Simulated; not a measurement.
# Am2Br2O2, HSE06: a self-consistent calculation at fixed positions

Program: an electronic-structure code (development build), plane waves with its own PAW datasets. The cell is a known structure type with other elements put in, at an estimated volume. It was generated, and needn't be a real material.

## Input

Lengths are in Å, energies in eV and positions fractional. Keys for the starting density, mixing and convergence are left out.

```yaml
crystal:
  lattice:
    - [3.842816, 0.0, 0.0]
    - [0.0, 3.842816, 0.0]
    - [0.0, 0.0, 8.527569]
  atoms:
    - { symbol: Am, position: [0.75, 0.75, 0.36724], spin: 6.0 }
    - { symbol: Am, position: [0.25, 0.25, 0.63276], spin: -6.0 }
    - { symbol: Br, position: [0.25, 0.25, 0.1718] }
    - { symbol: Br, position: [0.75, 0.75, 0.8282] }
    - { symbol: O, position: [0.75, 0.25, 0.5] }
    - { symbol: O, position: [0.25, 0.75, 0.5] }
kpoints:
  mp_grid: { grid: [5, 5, 2], shift: [0, 0, 0] }
magnetization:
  spin_polarized: true
scf:
  occupations: { method: fermi_dirac, width: 0.0107 }
hamiltonian:
  pseudopotentials: { kind: paw }
  xc: hse06
basis:
  ecutwfc: 420
```

## Result

- Free energy: -37941.3557 eV per cell, -6323.5593 eV per atom (its zero depends on the PAW datasets)
- Energy extrapolated to zero smearing: -37941.3557 eV per cell
- Valence electrons: 60
- k-points at the start of the run: 12
- Spin: collinear
- Total spin moment of the cell: about 0.0 μB

Electrons near each atom are the smooth valence density's integral over a sphere (radii in Å: Am 1.40, Br 1.40, O 0.95). The spheres may overlap, only waves up to 11 Å⁻¹ are summed, and the values aren't ionic charges. The spin moments are the program's own, from other spheres that don't overlap.

| Atom | Electrons | Spin moment, μB |
|---|---|---|
| Am 1 | 14.50 | 5.27 |
| Am 2 | 14.50 | -5.27 |
| Br 3 | 6.15 | -0.01 |
| Br 4 | 6.15 | 0.01 |
| O 5 | 5.88 | 0.00 |
| O 6 | 5.88 | 0.00 |

Long-wave Fourier components of the smooth valence density, as the integral over the cell of the density times exp(-iG·r), in electrons:

| h k l | d, Å | Re | Im |
|---|---|---|---|
| 0 0 1 | 8.528 | -26.2 | 0.00 |
| 0 0 2 | 4.264 | 3.38 | 0.00 |
| 0 1 1 | 3.503 | 8.27 | 0.00 |
| 0 1 -1 | 3.503 | -8.27 | 0.00 |
| 1 0 1 | 3.503 | 8.27 | 0.00 |
| 1 0 -1 | 3.503 | -8.27 | 0.00 |
| 0 1 2 | 2.854 | -20.6 | 0.00 |
| 0 1 -2 | 2.854 | 20.6 | 0.00 |
| 1 0 2 | 2.854 | -20.6 | 0.00 |
| 1 0 -2 | 2.854 | 20.6 | 0.00 |
| 0 0 3 | 2.842 | -0.72 | 0.00 |
| 1 1 0 | 2.717 | -11.5 | 0.00 |
| 1 -1 0 | 2.717 | 11.5 | 0.00 |
| 1 1 1 | 2.589 | -0.42 | 0.00 |

This state isn't known to be the ground state. An open f shell has many self-consistent states, and a run often ends in a higher one.
